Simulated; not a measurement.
# La2I4, r2SCAN: a self-consistent calculation at fixed positions

Program: an electronic-structure code (development build), plane waves with its own PAW datasets. The cell is a known structure type with other elements put in, then strained and with its atoms displaced. It was generated, and needn't be a real material.

## Input

Lengths are in Å, energies in eV and positions fractional. Keys for the starting density, mixing and convergence are left out.

```yaml
crystal:
  lattice:
    - [2.243686, 3.899012, -0.044984]
    - [-2.181491, 3.863103, -0.098467]
    - [0.181373, -0.280866, 15.230546]
  atoms:
    - { symbol: La, position: [0.999235, 0.98319, 0.245653] }
    - { symbol: La, position: [0.94909, 0.022799, 0.7489] }
    - { symbol: I, position: [0.266305, 0.384395, 0.389587] }
    - { symbol: I, position: [0.640453, 0.66647, 0.892636] }
    - { symbol: I, position: [0.379046, 0.35658, 0.11316] }
    - { symbol: I, position: [0.67038, 0.695306, 0.599018] }
kpoints:
  mp_grid: { grid: [5, 5, 2], shift: [0.5, 0.5, 0.5] }
magnetization:
  spin_polarized: false
scf:
  occupations: { method: fermi_dirac, width: 0.0113 }
  lower_state_search: "off"
hamiltonian:
  pseudopotentials: { kind: paw }
  xc: r2scan
basis:
  ecutwfc: 500
```

## Result

- Free energy: -42650.4190 eV per cell, -7108.4032 eV per atom (its zero depends on the PAW datasets)
- Energy extrapolated to zero smearing: -42650.4165 eV per cell
- Valence electrons: 90
- k-points at the start of the run: 25
- Spin: not polarised

Electrons near each atom are the smooth valence density's integral over a sphere (radii in Å: La 1.40, I 1.40). The spheres may overlap, only waves up to 11 Å⁻¹ are summed, and the values aren't ionic charges.

| Atom | Electrons |
|---|---|
| La 1 | 8.13 |
| La 2 | 8.09 |
| I 3 | 15.11 |
| I 4 | 15.11 |
| I 5 | 15.15 |
| I 6 | 15.10 |

Long-wave Fourier components of the smooth valence density, as its integral over the cell times exp(-iG·r), in electrons:

| h k l | d, Å | Re | Im |
|---|---|---|---|
| 0 0 1 | 15.219 | -0.51 | -1.40 |
| 0 0 2 | 7.610 | -4.48 | -0.25 |
| 0 0 3 | 5.073 | -3.10 | 1.95 |
| 1 1 0 | 3.879 | -9.59 | 3.14 |
| 1 0 0 | 3.871 | -12.8 | 1.36 |
| 0 1 0 | 3.815 | -15.8 | 4.14 |
| 0 0 4 | 3.805 | -32.3 | -0.59 |
| 1 1 -1 | 3.792 | -18.1 | 2.23 |
| 1 0 1 | 3.754 | -33.3 | -0.38 |
| 1 0 -1 | 3.749 | 19.7 | 3.55 |
| 0 1 -1 | 3.736 | 22.7 | -6.46 |
| 1 1 1 | 3.725 | 33.5 | -2.05 |
| 0 1 1 | 3.667 | -22.6 | 2.36 |
| 1 1 -2 | 3.509 | -19.0 | -0.58 |

This state isn't known to be the ground state.
